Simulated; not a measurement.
# Ni4Cd4P4, PBE: a self-consistent calculation at fixed positions

Program: an electronic-structure code (development build), plane waves with its own PAW datasets. The cell is a known structure type with other elements put in, then strained and with its atoms displaced. It was generated, and needn't be a real material.

## Input

Lengths are in Å, energies in eV and positions fractional. Keys for the starting density, mixing and convergence are left out.

```yaml
crystal:
  lattice:
    - [6.45045, 0.013318, -0.063401]
    - [0.008149, 3.930632, 0.024218]
    - [-0.072368, 0.045178, 7.261195]
  atoms:
    - { symbol: Ni, position: [0.153745, 0.265033, 0.607316] }
    - { symbol: Ni, position: [0.300844, 0.784368, 0.087715] }
    - { symbol: Ni, position: [0.63971, 0.235285, 0.930139] }
    - { symbol: Ni, position: [0.842509, 0.779414, 0.428374] }
    - { symbol: Cd, position: [0.061527, 0.368603, 0.188559] }
    - { symbol: Cd, position: [0.450841, 0.737881, 0.657484] }
    - { symbol: Cd, position: [0.56641, 0.233984, 0.312741] }
    - { symbol: Cd, position: [0.907269, 0.839629, 0.831635] }
    - { symbol: P, position: [0.758238, 0.294247, 0.622151] }
    - { symbol: P, position: [0.688856, 0.688535, 0.13903] }
    - { symbol: P, position: [0.223791, 0.329662, 0.863918] }
    - { symbol: P, position: [0.228525, 0.745754, 0.373515] }
kpoints:
  mp_grid: { grid: [3, 5, 3], shift: [0.5, 0.0, 0.0] }
magnetization:
  spin_polarized: false
scf:
  occupations: { method: fermi_dirac }
  lower_state_search: "off"
hamiltonian:
  pseudopotentials: { kind: paw }
  xc: pbe
basis:
  ecutwfc: 420
```

## Result

- Free energy: -59397.0344 eV per cell, -4949.7529 eV per atom (its zero depends on the PAW datasets)
- Energy extrapolated to zero smearing: -59396.9195 eV per cell
- Valence electrons: 172
- k-points at the start of the run: 23
- Spin: not polarised

Electrons near each atom are the smooth valence density's integral over a sphere (radii in Å: Ni 1.38, Cd 1.40, P 1.39). The spheres may overlap, only waves up to 11 Å⁻¹ are summed, and the values aren't ionic charges.

| Atom | Electrons |
|---|---|
| Ni 1 | 17.98 |
| Ni 2 | 17.86 |
| Ni 3 | 17.67 |
| Ni 4 | 17.72 |
| Cd 5 | 19.05 |
| Cd 6 | 18.86 |
| Cd 7 | 18.99 |
| Cd 8 | 18.91 |
| P 9 | 4.71 |
| P 10 | 4.81 |
| P 11 | 5.05 |
| P 12 | 4.95 |

Long-wave Fourier components of the smooth valence density, as its integral over the cell times exp(-iG·r), in electrons:

| h k l | d, Å | Re | Im |
|---|---|---|---|
| 0 0 1 | 7.260 | -0.42 | -1.22 |
| 1 0 0 | 6.449 | 0.77 | 1.93 |
| 1 0 -1 | 4.870 | 0.40 | -1.41 |
| 1 0 1 | 4.775 | -4.29 | -1.51 |
| 0 1 0 | 3.930 | 0.93 | 1.57 |
| 0 0 2 | 3.630 | -7.40 | -5.41 |
| 0 1 1 | 3.474 | -9.33 | 7.15 |
| 0 1 -1 | 3.438 | 13.1 | -13.0 |
| 1 1 0 | 3.363 | -3.16 | 13.3 |
| 1 -1 0 | 3.350 | -4.67 | 6.75 |
| 2 0 0 | 3.225 | 4.49 | -7.32 |
| 1 0 -2 | 3.190 | 49.0 | 2.60 |
| 1 0 2 | 3.137 | -53.0 | 3.84 |
| 1 -1 -1 | 3.066 | -18.4 | -29.5 |

This state isn't known to be the ground state.
